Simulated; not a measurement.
# Bi2, PBE: a self-consistent calculation at fixed positions

Program: an electronic-structure code (development build), plane waves with its own PAW datasets. The cell matches entry 9009656 of the Crystallography Open Database, at 1.002 times its volume per atom.

## Input

Lengths are in Å, energies in eV and positions fractional. Keys for the starting density, mixing and convergence are left out.

```yaml
crystal:
  lattice:
    - [2.2678, 3.927942, 0.0]
    - [-2.2678, 3.927942, 0.0]
    - [-2.2678, 1.309311, 3.934586]
  atoms:
    - { symbol: Bi, position: [0.23407, 0.53186, 0.70221] }
    - { symbol: Bi, position: [0.76593, 0.46814, 0.29779] }
kpoints:
  mp_grid: { grid: [5, 6, 5], shift: [0.5, 0.5, 0.5] }
magnetization:
  spin_polarized: false
scf:
  occupations: { method: fermi_dirac }
  lower_state_search: "off"
hamiltonian:
  pseudopotentials: { kind: paw }
  xc: pbe
basis:
  ecutwfc: 420
```

## Result

- Free energy: -24793.0599 eV per cell, -12396.5300 eV per atom (its zero depends on the PAW datasets)
- Energy extrapolated to zero smearing: -24793.0546 eV per cell
- Valence electrons: 30
- k-points at the start of the run: 75
- Spin: not polarised

Electrons near each atom are the smooth valence density's integral over a sphere (radii in Å: Bi 1.40). The spheres may overlap, only waves up to 11 Å⁻¹ are summed, and the values aren't ionic charges.

| Atom | Electrons |
|---|---|
| Bi 1 | 12.82 |
| Bi 2 | 12.82 |

Long-wave Fourier components of the smooth valence density, as its integral over the cell times exp(-iG·r), in electrons:

| h k l | d, Å | Re | Im |
|---|---|---|---|
| 0 0 1 | 3.935 | -5.94 | 0.00 |
| 1 1 0 | 3.727 | 1.94 | 0.00 |
| 1 0 0 | 3.727 | 1.93 | 0.00 |
| 0 1 1 | 3.727 | 1.93 | 0.00 |
| 0 1 0 | 3.270 | -16.8 | 0.00 |
| 1 0 -1 | 3.270 | -16.8 | 0.00 |
| 1 1 1 | 3.270 | -16.8 | 0.00 |
| 0 1 2 | 2.359 | 10.6 | 0.00 |
| 1 0 1 | 2.359 | 10.6 | 0.00 |
| 1 1 -1 | 2.359 | 10.6 | 0.00 |
| 1 -1 -1 | 2.268 | 10.9 | 0.00 |
| 2 1 0 | 2.268 | 10.9 | 0.00 |
| 1 2 1 | 2.268 | 10.9 | 0.00 |
| 0 1 -1 | 2.023 | 4.26 | 0.00 |

This state isn't known to be the ground state.
